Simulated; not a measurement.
# Co2Cl4, a composed functional: a self-consistent calculation at fixed positions

Program: an electronic-structure code (development build), plane waves with its own PAW datasets. The cell matches entry 9009126 of the Crystallography Open Database, at 0.960 times its volume per atom.

## Input

Lengths are in Å, energies in eV and positions fractional. Keys for the starting density, mixing and convergence are left out.

```yaml
crystal:
  lattice:
    - [1.74831386, -1.00939473, 11.46467669]
    - [-1.74831386, 1.00938487, 5.73233834]
    - [1.74831386, 3.02816446, 0.0]
  atoms:
    - { symbol: Co, position: [0.0, 0.0, 0.0] }
    - { symbol: Co, position: [0.5, 0.0, 0.5] }
    - { symbol: Cl, position: [0.25, 0.25, 0.0] }
    - { symbol: Cl, position: [0.75, 0.25, 0.5] }
    - { symbol: Cl, position: [0.25, 0.75, 0.5] }
    - { symbol: Cl, position: [0.75, 0.75, 0.0] }
kpoints:
  mp_grid: { grid: [3, 6, 5], shift: [0.0, 0.0, 0.0] }
magnetization:
  spin_polarized: true
scf:
  occupations: { method: gaussian, width: 0.1068 }
hamiltonian:
  pseudopotentials: { kind: paw }
  xc: { exchange: { rpbe: 0.63, slater: 0.37 }, correlation: pbe }
basis:
  ecutwfc: 420
```

## Result

- Free energy: -14440.8221 eV per cell, -2406.8037 eV per atom (its zero depends on the PAW datasets)
- Energy extrapolated to zero smearing: -14440.8081 eV per cell
- Valence electrons: 62
- k-points at the start of the run: 30
- Spin: collinear
- Total spin moment of the cell: about 6.0 μB

Electrons near each atom are the smooth valence density's integral over a sphere (radii in Å: Co 1.39, Cl 1.28). The spheres may overlap, only waves up to 11 Å⁻¹ are summed, and the values aren't ionic charges. The spin moments are the program's own, from other spheres that don't overlap.

| Atom | Electrons | Spin moment, μB |
|---|---|---|
| Co 1 | 16.12 | 2.52 |
| Co 2 | 16.12 | 2.52 |
| Cl 3 | 6.20 | 0.18 |
| Cl 4 | 6.20 | 0.18 |
| Cl 5 | 6.20 | 0.18 |
| Cl 6 | 6.20 | 0.18 |

Long-wave Fourier components of the smooth valence density, as its integral over the cell times exp(-iG·r), in electrons:

| h k l | d, Å | Re | Im |
|---|---|---|---|
| 2 1 0 | 5.732 | 30.6 | 0.00 |
| 0 1 0 | 2.982 | 24.7 | 0.00 |
| 1 0 1 | 2.982 | 24.7 | 0.00 |
| 1 0 -1 | 2.982 | 24.7 | 0.00 |
| 4 2 0 | 2.866 | 11.4 | 0.00 |
| 2 0 0 | 2.856 | 11.3 | 0.00 |
| 1 1 1 | 2.856 | 11.3 | 0.00 |
| 1 1 -1 | 2.856 | 11.3 | 0.00 |
| 2 2 0 | 2.476 | 32.2 | 0.00 |
| 3 1 1 | 2.476 | 32.2 | 0.00 |
| 3 1 -1 | 2.476 | 32.2 | 0.00 |
| 4 1 0 | 2.273 | 21.0 | 0.00 |
| 3 2 1 | 2.273 | 21.0 | 0.00 |
| 3 2 -1 | 2.273 | 21.0 | 0.00 |

This state isn't known to be the ground state.
